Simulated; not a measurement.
# Sb2Cd4Cl4O6, PBE: a self-consistent calculation at fixed positions

Program: an electronic-structure code (development build), plane waves with its own PAW datasets. The cell is a known structure type with other elements put in, at an estimated volume. It was generated, and needn't be a real material.

## Input

Lengths are in Å, energies in eV and positions fractional. Keys for the starting density, mixing and convergence are left out.

```yaml
crystal:
  lattice:
    - [6.395942, 0.0, 0.0]
    - [0.832735, 6.464707, 0.0]
    - [2.906333, 2.624214, 6.933823]
  atoms:
    - { symbol: Sb, position: [0.22714, 0.23982, 0.75794] }
    - { symbol: Sb, position: [0.77286, 0.76018, 0.24206] }
    - { symbol: Cd, position: [0.71739, 0.55894, 0.73304] }
    - { symbol: Cd, position: [0.28261, 0.44106, 0.26696] }
    - { symbol: Cd, position: [0.27495, 0.82169, 0.53835] }
    - { symbol: Cd, position: [0.72505, 0.17831, 0.46165] }
    - { symbol: Cl, position: [0.14839, 0.07679, 0.24609] }
    - { symbol: Cl, position: [0.85161, 0.92321, 0.75391] }
    - { symbol: Cl, position: [0.69513, 0.30414, 0.08531] }
    - { symbol: Cl, position: [0.30487, 0.69586, 0.91469] }
    - { symbol: O, position: [0.5112, 0.3359, 0.7027] }
    - { symbol: O, position: [0.4888, 0.6641, 0.2973] }
    - { symbol: O, position: [0.3342, 0.1641, 0.5339] }
    - { symbol: O, position: [0.6658, 0.8359, 0.4661] }
    - { symbol: O, position: [0.0931, 0.5028, 0.6465] }
    - { symbol: O, position: [0.9069, 0.4972, 0.3535] }
kpoints:
  mp_grid: { grid: [3, 3, 3], shift: [0.0, 0.5, 0.5] }
magnetization:
  spin_polarized: false
scf:
  occupations: { method: fermi_dirac, width: 0.0633 }
  lower_state_search: "off"
hamiltonian:
  pseudopotentials: { kind: paw }
  xc: pbe
basis:
  ecutwfc: 420
```

## Result

- Free energy: -53710.0215 eV per cell, -3356.8763 eV per atom (its zero depends on the PAW datasets)
- Energy extrapolated to zero smearing: -53709.9962 eV per cell
- Valence electrons: 174
- k-points at the start of the run: 14
- Spin: not polarised

Electrons near each atom are the smooth valence density's integral over a sphere (radii in Å: Sb 1.40, Cd 1.40, Cl 1.28, O 0.95). The spheres may overlap, only waves up to 11 Å⁻¹ are summed, and the values aren't ionic charges.

| Atom | Electrons |
|---|---|
| Sb 1 | 13.89 |
| Sb 2 | 13.89 |
| Cd 3 | 18.63 |
| Cd 4 | 18.63 |
| Cd 5 | 18.63 |
| Cd 6 | 18.63 |
| Cl 7 | 6.21 |
| Cl 8 | 6.21 |
| Cl 9 | 6.21 |
| Cl 10 | 6.21 |
| O 11 | 5.71 |
| O 12 | 5.71 |
| O 13 | 5.72 |
| O 14 | 5.72 |
| O 15 | 5.71 |
| O 16 | 5.71 |

Long-wave Fourier components of the smooth valence density, as its integral over the cell times exp(-iG·r), in electrons:

| h k l | d, Å | Re | Im |
|---|---|---|---|
| 0 0 1 | 6.934 | -48.5 | 0.00 |
| 0 1 0 | 6.046 | -20.7 | 0.00 |
| 1 0 0 | 5.954 | -13.7 | 0.00 |
| 0 1 1 | 5.655 | -6.89 | 0.00 |
| 1 0 1 | 5.564 | 7.18 | 0.00 |
| 1 1 1 | 4.805 | 14.3 | 0.00 |
| 1 -1 0 | 4.264 | 10.8 | 0.00 |
| 1 1 0 | 4.222 | -1.97 | 0.00 |
| 0 1 -1 | 3.921 | -14.1 | 0.00 |
| 1 0 -1 | 3.901 | 5.32 | 0.00 |
| 1 1 2 | 3.724 | 33.6 | 0.00 |
| 1 -1 -1 | 3.636 | -4.44 | 0.00 |
| 1 -1 1 | 3.628 | 45.3 | 0.00 |
| 0 1 2 | 3.609 | 41.0 | 0.00 |

This state isn't known to be the ground state.
